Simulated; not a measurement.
# As2Cu4, a composed functional: a self-consistent calculation at fixed positions

Program: an electronic-structure code (development build), plane waves with its own PAW datasets. The cell matches entry 1527863 of the Crystallography Open Database, at 0.973 times its volume per atom.

## Input

Lengths are in Å, energies in eV and positions fractional. Keys for the starting density, mixing and convergence are left out.

```yaml
crystal:
  lattice:
    - [3.75384479, 0.0, 0.0]
    - [0.0, 3.75384479, 0.0]
    - [0.0, 0.0, 5.88842284]
  atoms:
    - { symbol: As, position: [0.0, 0.5, 0.709], spin: 0.0 }
    - { symbol: As, position: [0.5, 0.0, 0.291], spin: 0.0 }
    - { symbol: Cu, position: [0.0, 0.0, 0.0], spin: 1.0 }
    - { symbol: Cu, position: [0.5, 0.5, 0.0], spin: 1.0 }
    - { symbol: Cu, position: [0.0, 0.5, 0.303], spin: 1.0 }
    - { symbol: Cu, position: [0.5, 0.0, 0.697], spin: 1.0 }
kpoints:
  mp_grid: { grid: [3, 3, 2], shift: [0, 0, 0] }
magnetization:
  spin_polarized: true
scf:
  occupations: { method: fermi_dirac, width: 0.0828 }
hamiltonian:
  pseudopotentials: { kind: paw }
  xc:
    exchange: pbe
    correlation: pbe
    exx: { coeff: 0.268, omega: 0.297 }
basis:
  ecutwfc: 420
```

## Result

The hybrid ran on the mesh above. Its free energy and density were then corrected to a 5×5×3 mesh, by adding the change that a PBE run showed between the two meshes.

- Free energy: -36211.2196 eV per cell, -6035.2033 eV per atom (its zero depends on the PAW datasets)
- Valence electrons: 106
- k-points at the start of the run: 6
- Spin: collinear, with every site's spin moment under 0.01 μB

Electrons near each atom are the smooth valence density's integral over a sphere (radii in Å: As 1.40, Cu 1.40). The spheres may overlap, only waves up to 11 Å⁻¹ are summed, and the values aren't ionic charges.

| Atom | Electrons |
|---|---|
| As 1 | 14.19 |
| As 2 | 14.19 |
| Cu 3 | 18.88 |
| Cu 4 | 18.88 |
| Cu 5 | 18.64 |
| Cu 6 | 18.64 |

Long-wave Fourier components of the smooth valence density, as its integral over the cell times exp(-iG·r), in electrons:

| h k l | d, Å | Re | Im |
|---|---|---|---|
| 0 0 1 | 5.888 | 16.9 | 0.00 |
| 0 1 1 | 3.165 | 0.00 | 8.21 |
| 0 1 -1 | 3.165 | 0.00 | -8.21 |
| 1 0 1 | 3.165 | 0.00 | -8.21 |
| 1 0 -1 | 3.165 | 0.00 | 8.21 |
| 0 0 2 | 2.944 | -11.0 | 0.00 |
| 1 1 0 | 2.654 | -18.4 | 0.00 |
| 1 -1 0 | 2.654 | -18.4 | 0.00 |
| 1 1 1 | 2.420 | 39.0 | 0.00 |
| 1 1 -1 | 2.420 | 39.0 | 0.00 |
| 1 -1 1 | 2.420 | 39.0 | 0.00 |
| 1 -1 -1 | 2.420 | 39.0 | 0.00 |
| 0 1 2 | 2.317 | 0.00 | -7.61 |
| 0 1 -2 | 2.317 | 0.00 | 7.61 |

This state isn't known to be the ground state.
